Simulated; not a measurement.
# Th2Cl8, PBE: a self-consistent calculation at fixed positions

Program: an electronic-structure code (development build), plane waves with its own PAW datasets. The cell matches entry 4031205 of the Crystallography Open Database, at 0.979 times its volume per atom.

## Input

Lengths are in Å, energies in eV and positions fractional. Keys for the starting density, mixing and convergence are left out.

```yaml
crystal:
  lattice:
    - [-4.215795, 4.215795, 3.715321]
    - [4.215795, -4.215795, 3.715321]
    - [4.215795, 4.215795, -3.715321]
  atoms:
    - { symbol: Th, position: [0.125, 0.875, 0.25] }
    - { symbol: Th, position: [0.875, 0.125, 0.75] }
    - { symbol: Cl, position: [0.356, 0.795, 0.561] }
    - { symbol: Cl, position: [0.795, 0.734, 0.439] }
    - { symbol: Cl, position: [0.734, 0.795, 0.939] }
    - { symbol: Cl, position: [0.795, 0.356, 0.061] }
    - { symbol: Cl, position: [0.644, 0.205, 0.439] }
    - { symbol: Cl, position: [0.205, 0.644, 0.939] }
    - { symbol: Cl, position: [0.266, 0.205, 0.061] }
    - { symbol: Cl, position: [0.205, 0.266, 0.561] }
kpoints:
  mp_grid: { grid: [3, 3, 3], shift: [0.5, 0.5, 0.5] }
magnetization:
  spin_polarized: false
scf:
  occupations: { method: fermi_dirac, width: 0.0694 }
  lower_state_search: "off"
hamiltonian:
  pseudopotentials: { kind: paw }
  xc: pbe
basis:
  ecutwfc: 420
```

## Result

- Free energy: -35124.8655 eV per cell, -3512.4865 eV per atom (its zero depends on the PAW datasets)
- Energy extrapolated to zero smearing: -35124.8655 eV per cell
- Valence electrons: 80
- k-points at the start of the run: 6
- Spin: not polarised

Electrons near each atom are the smooth valence density's integral over a sphere (radii in Å: Th 1.40, Cl 1.28). The spheres may overlap, only waves up to 11 Å⁻¹ are summed, and the values aren't ionic charges.

| Atom | Electrons |
|---|---|
| Th 1 | 8.48 |
| Th 2 | 8.48 |
| Cl 3 | 6.26 |
| Cl 4 | 6.26 |
| Cl 5 | 6.26 |
| Cl 6 | 6.26 |
| Cl 7 | 6.26 |
| Cl 8 | 6.26 |
| Cl 9 | 6.26 |
| Cl 10 | 6.26 |

Long-wave Fourier components of the smooth valence density, as its integral over the cell times exp(-iG·r), in electrons:

| h k l | d, Å | Re | Im |
|---|---|---|---|
| 0 1 0 | 5.575 | 9.64 | 0.00 |
| 0 1 -1 | 5.575 | -9.64 | 0.00 |
| 1 0 0 | 5.575 | 9.64 | 0.00 |
| 1 0 -1 | 5.575 | 9.64 | 0.00 |
| 1 -1 1 | 4.216 | -18.0 | 0.00 |
| 1 -1 -1 | 4.216 | 18.0 | 0.00 |
| 0 1 1 | 3.362 | -2.51 | 0.00 |
| 0 1 -2 | 3.362 | 2.51 | 0.00 |
| 1 0 1 | 3.362 | 2.51 | 0.00 |
| 1 0 -2 | 3.362 | 2.51 | 0.00 |
| 1 -2 0 | 3.362 | 2.51 | 0.00 |
| 1 -2 1 | 3.362 | 2.51 | 0.00 |
| 2 -1 0 | 3.362 | 2.51 | 0.00 |
| 2 -1 -1 | 3.362 | -2.51 | 0.00 |

This state isn't known to be the ground state.
